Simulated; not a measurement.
# N4Sr2Ru, HSE06: a self-consistent calculation at fixed positions

Program: an electronic-structure code (development build), plane waves with its own PAW datasets. The cell is a known structure type with other elements put in, then strained and with its atoms displaced. It was generated, and needn't be a real material.

## Input

Lengths are in Å, energies in eV and positions fractional. Keys for the starting density, mixing and convergence are left out.

```yaml
crystal:
  lattice:
    - [0.036133, 3.711723, 0.014044]
    - [3.811585, 0.036133, 0.011804]
    - [1.904502, 1.850898, -6.276921]
  atoms:
    - { symbol: "N", position: [0.997111, 0.497937, 0.994941] }
    - { symbol: "N", position: [0.501893, 0.987944, 0.002806] }
    - { symbol: Sr, position: [0.355203, 0.346343, 0.29412] }
    - { symbol: Sr, position: [0.647331, 0.65616, 0.708509] }
    - { symbol: Ru, position: [0.996496, 0.013849, 0.996397] }
    - { symbol: "N", position: [0.164948, 0.163903, 0.671221] }
    - { symbol: "N", position: [0.842819, 0.837427, 0.318948] }
kpoints:
  mp_grid: { grid: [3, 3, 2], shift: [0, 0, 0] }
magnetization:
  spin_polarized: false
scf:
  occupations: { method: fermi_dirac, width: 0.072 }
hamiltonian:
  pseudopotentials: { kind: paw }
  xc: hse06
basis:
  ecutwfc: 420
```

## Result

The hybrid ran on the mesh above. Its free energy and density were then corrected to a 5×5×3 mesh, by adding the change that a PBE run showed between the two meshes.

- Free energy: -14506.8040 eV per cell, -2072.4006 eV per atom (its zero depends on the PAW datasets)
- Valence electrons: 56
- k-points at the start of the run: 10
- Spin: not polarised

Electrons near each atom are the smooth valence density's integral over a sphere (radii in Å: N 1.02, Sr 1.40, Ru 1.40). The spheres may overlap, only waves up to 11 Å⁻¹ are summed, and the values aren't ionic charges.

| Atom | Electrons |
|---|---|
| N 1 | 5.03 |
| N 2 | 5.09 |
| Sr 3 | 8.25 |
| Sr 4 | 8.24 |
| Ru 5 | 16.51 |
| N 6 | 4.76 |
| N 7 | 4.75 |

Long-wave Fourier components of the smooth valence density, as its integral over the cell times exp(-iG·r), in electrons:

| h k l | d, Å | Re | Im |
|---|---|---|---|
| 0 0 1 | 6.290 | 14.6 | 0.29 |
| 0 1 0 | 3.653 | 8.49 | -0.69 |
| 0 1 1 | 3.641 | 7.64 | -0.45 |
| 1 0 0 | 3.567 | 8.05 | 0.30 |
| 1 0 1 | 3.552 | 7.99 | 0.95 |
| 0 0 2 | 3.145 | 4.03 | 0.42 |
| 0 1 -1 | 2.829 | 10.5 | -0.42 |
| 0 1 2 | 2.812 | 10.1 | -1.08 |
| 1 0 -1 | 2.789 | 10.2 | 0.31 |
| 1 0 2 | 2.769 | 10.1 | 0.58 |
| 1 1 1 | 2.685 | 16.6 | -0.87 |
| 1 -1 0 | 2.634 | 16.1 | 1.01 |
| 1 1 0 | 2.478 | -2.81 | -0.69 |
| 1 1 2 | 2.461 | -2.04 | -0.57 |

This state isn't known to be the ground state.
